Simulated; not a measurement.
# Br4Rb2I2Pd, a composed functional: a self-consistent calculation at fixed positions

Program: an electronic-structure code (development build), plane waves with its own PAW datasets. The cell is a slab in vacuum. It was generated, and needn't be a real material.

## Input

Lengths are in Å, energies in eV and positions fractional. Keys for the starting density, mixing and convergence are left out.

```yaml
crystal:
  lattice:
    - [12.000737, 0.0, 0.0]
    - [5.768932, 10.942083, 0.0]
    - [0.0, 0.0, 19.2790825]
  atoms:
    - { symbol: Br, position: [0.916393, 0.091625, 0.55910765] }
    - { symbol: Br, position: [0.773695, 0.967527, 0.44600607] }
    - { symbol: Br, position: [0.71862, 0.487268, 0.46026182] }
    - { symbol: Br, position: [0.163669, 0.970296, 0.45057297] }
    - { symbol: Rb, position: [0.558238, 0.290916, 0.51256824] }
    - { symbol: Rb, position: [0.05968, 0.29017, 0.50673178] }
    - { symbol: I, position: [0.092856, 0.719902, 0.53319698] }
    - { symbol: I, position: [0.532505, 0.863914, 0.48613545] }
    - { symbol: Pd, position: [0.962756, 0.978845, 0.44089235] }
kpoints:
  mp_grid: { grid: [2, 2, 1], shift: [0.0, 0.5, 0.0] }
magnetization:
  spin_polarized: false
scf:
  occupations: { method: fermi_dirac }
  lower_state_search: "off"
hamiltonian:
  pseudopotentials: { kind: paw }
  xc: { exchange: { rpbe: 0.76, pbe: 0.24 }, correlation: pbesol }
efield:
  axis: 3
  dipole_correction: true
basis:
  ecutwfc: 420
```

## Result

- Free energy: -39789.1252 eV per cell, -4421.0139 eV per atom (its zero depends on the PAW datasets)
- Energy extrapolated to zero smearing: -39788.8616 eV per cell
- Valence electrons: 98
- k-points at the start of the run: 2
- Spin: not polarised

Electrons near each atom are the smooth valence density's integral over a sphere (radii in Å: Br 1.40, Rb 1.40, I 1.40, Pd 1.40). The spheres may overlap, only waves up to 11 Å⁻¹ are summed, and the values aren't ionic charges.

| Atom | Electrons |
|---|---|
| Br 1 | 5.98 |
| Br 2 | 6.09 |
| Br 3 | 5.94 |
| Br 4 | 6.07 |
| Rb 5 | 7.41 |
| Rb 6 | 7.41 |
| I 7 | 14.96 |
| I 8 | 14.93 |
| Pd 9 | 17.17 |

Long-wave Fourier components of the smooth valence density, as its integral over the cell times exp(-iG·r), in electrons:

| h k l | d, Å | Re | Im |
|---|---|---|---|
| 0 0 1 | 19.279 | -93.2 | -7.06 |
| 0 1 0 | 10.942 | 32.6 | 13.9 |
| 1 0 0 | 10.616 | 23.2 | 9.27 |
| 1 1 0 | 10.428 | 21.9 | 6.01 |
| 0 0 2 | 9.639 | 79.9 | 12.5 |
| 0 1 1 | 9.516 | -28.8 | -21.6 |
| 0 1 -1 | 9.516 | -31.6 | -5.00 |
| 1 0 1 | 9.299 | -16.7 | -9.46 |
| 1 0 -1 | 9.299 | -25.3 | -7.41 |
| 1 1 1 | 9.172 | -22.5 | -7.82 |
| 1 1 -1 | 9.172 | -16.9 | -2.92 |
| 0 1 2 | 7.233 | 21.1 | 26.8 |
| 0 1 -2 | 7.233 | 25.8 | -3.38 |
| 1 0 2 | 7.136 | 6.90 | 7.83 |

This state isn't known to be the ground state.
